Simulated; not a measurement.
# Be2As2Mg2, PBEsol with spin-orbit coupling: a self-consistent calculation at fixed positions

Program: an electronic-structure code (development build), plane waves with its own PAW datasets. The cell is a known structure type with other elements put in, at an estimated volume. It was generated, and needn't be a real material.

## Input

Lengths are in Å, energies in eV and positions fractional. Keys for the starting density, mixing and convergence are left out.

```yaml
crystal:
  lattice:
    - [3.8058, 0.0, 0.0]
    - [0.0, 3.8058, 0.0]
    - [0.0, 0.0, 5.993583]
  atoms:
    - { symbol: Be, position: [0.0, 0.0, 0.0] }
    - { symbol: Be, position: [0.5, 0.5, 0.0] }
    - { symbol: As, position: [0.5, 0.0, 0.665] }
    - { symbol: As, position: [0.0, 0.5, 0.335] }
    - { symbol: Mg, position: [0.5, 0.0, 0.25] }
    - { symbol: Mg, position: [0.0, 0.5, 0.75] }
kpoints:
  mp_grid: { grid: [5, 5, 3], shift: [0.0, 0.0, 0.0] }
magnetization:
  noncollinear: true
  spin_orbit: true
scf:
  occupations: { method: fermi_dirac, width: 0.0624 }
hamiltonian:
  pseudopotentials: { kind: paw_fr }
  xc: pbesol
basis:
  ecutwfc: 420
```

## Result

- Free energy: -13628.8841 eV per cell, -2271.4807 eV per atom (its zero depends on the PAW datasets)
- Energy extrapolated to zero smearing: -13628.8587 eV per cell
- Valence electrons: 54
- k-points at the start of the run: 12
- Spin: spinor wavefunctions, with every site's spin moment under 0.01 μB

Electrons near each atom are the smooth valence density's integral over a sphere (radii in Å: Be 1.31, As 1.40, Mg 1.40). The spheres may overlap, only waves up to 11 Å⁻¹ are summed, and the values aren't ionic charges.

| Atom | Electrons |
|---|---|
| Be 1 | 1.79 |
| Be 2 | 1.79 |
| As 3 | 14.10 |
| As 4 | 14.10 |
| Mg 5 | 9.39 |
| Mg 6 | 9.39 |

Long-wave Fourier components of the smooth valence density, as its integral over the cell times exp(-iG·r), in electrons:

| h k l | d, Å | Re | Im |
|---|---|---|---|
| 0 0 1 | 5.994 | -10.7 | 0.00 |
| 0 1 1 | 3.213 | 0.00 | 3.45 |
| 0 1 -1 | 3.213 | 0.00 | -3.45 |
| 1 0 1 | 3.213 | 0.00 | -3.45 |
| 1 0 -1 | 3.213 | 0.00 | 3.45 |
| 0 0 2 | 2.997 | -22.8 | 0.00 |
| 1 1 0 | 2.691 | -31.4 | 0.00 |
| 1 -1 0 | 2.691 | -31.4 | 0.00 |
| 1 1 1 | 2.455 | 9.23 | 0.00 |
| 1 1 -1 | 2.455 | 9.23 | 0.00 |
| 1 -1 1 | 2.455 | 9.23 | 0.00 |
| 1 -1 -1 | 2.455 | 9.23 | 0.00 |
| 0 1 2 | 2.354 | 0.00 | -14.6 |
| 0 1 -2 | 2.354 | 0.00 | 14.6 |

This state isn't known to be the ground state.
